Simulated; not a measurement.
# MgB2, r2SCAN: a self-consistent calculation at fixed positions

Program: an electronic-structure code (development build), plane waves with its own PAW datasets. The cell is a known structure type with other elements put in, at an estimated volume, with no exact symmetry. It was generated, and needn't be a real material.

## Input

Lengths are in Å, energies in eV and positions fractional. Keys for the starting density, mixing and convergence are left out.

```yaml
crystal:
  lattice:
    - [3.13065054, -0.0868674, 0.00121752]
    - [-1.6405545, 2.78099711, 0.03629028]
    - [0.00139061, 0.04865639, 3.45219117]
  atoms:
    - { symbol: Mg, position: [0.972739, 0.013536, 0.992277] }
    - { symbol: B, position: [0.334581, 0.665362, 0.4937] }
    - { symbol: B, position: [0.664834, 0.34545, 0.500526] }
kpoints:
  mp_grid: { grid: [7, 7, 5], shift: [0.5, 0.0, 0.0] }
magnetization:
  spin_polarized: false
scf:
  occupations: { method: fermi_dirac }
  lower_state_search: "off"
hamiltonian:
  pseudopotentials: { kind: paw }
  xc: r2scan
basis:
  ecutwfc: 500
```

## Result

- Free energy: -2239.9334 eV per cell, -746.6445 eV per atom (its zero depends on the PAW datasets)
- Energy extrapolated to zero smearing: -2239.9235 eV per cell
- Valence electrons: 16
- k-points at the start of the run: 123
- Spin: not polarised

Electrons near each atom are the smooth valence density's integral over a sphere (radii in Å: Mg 1.40, B 1.15). The spheres may overlap, only waves up to 11 Å⁻¹ are summed, and the values aren't ionic charges.

| Atom | Electrons |
|---|---|
| Mg 1 | 9.29 |
| B 2 | 3.12 |
| B 3 | 3.11 |

Long-wave Fourier components of the smooth valence density, as its integral over the cell times exp(-iG·r), in electrons:

| h k l | d, Å | Re | Im |
|---|---|---|---|
| 0 0 1 | 3.451 | 4.04 | 0.31 |
| 1 -1 0 | 2.781 | 5.50 | 1.72 |
| 0 1 0 | 2.734 | 5.45 | -0.53 |
| 1 0 0 | 2.652 | 5.45 | 1.15 |
| 1 -1 -1 | 2.179 | 6.52 | 1.26 |
| 0 1 1 | 2.172 | 6.81 | -0.23 |
| 1 -1 1 | 2.153 | 6.36 | 1.83 |
| 1 0 1 | 2.118 | 6.41 | 1.31 |
| 0 1 -1 | 2.115 | 6.54 | -0.83 |
| 1 0 -1 | 2.088 | 6.47 | 0.71 |
| 0 0 2 | 1.726 | 5.68 | 0.52 |
| 1 -2 0 | 1.614 | 4.73 | 1.65 |
| 2 -1 0 | 1.563 | 4.34 | 1.98 |
| 1 1 0 | 1.538 | 4.71 | 0.40 |

This state isn't known to be the ground state.
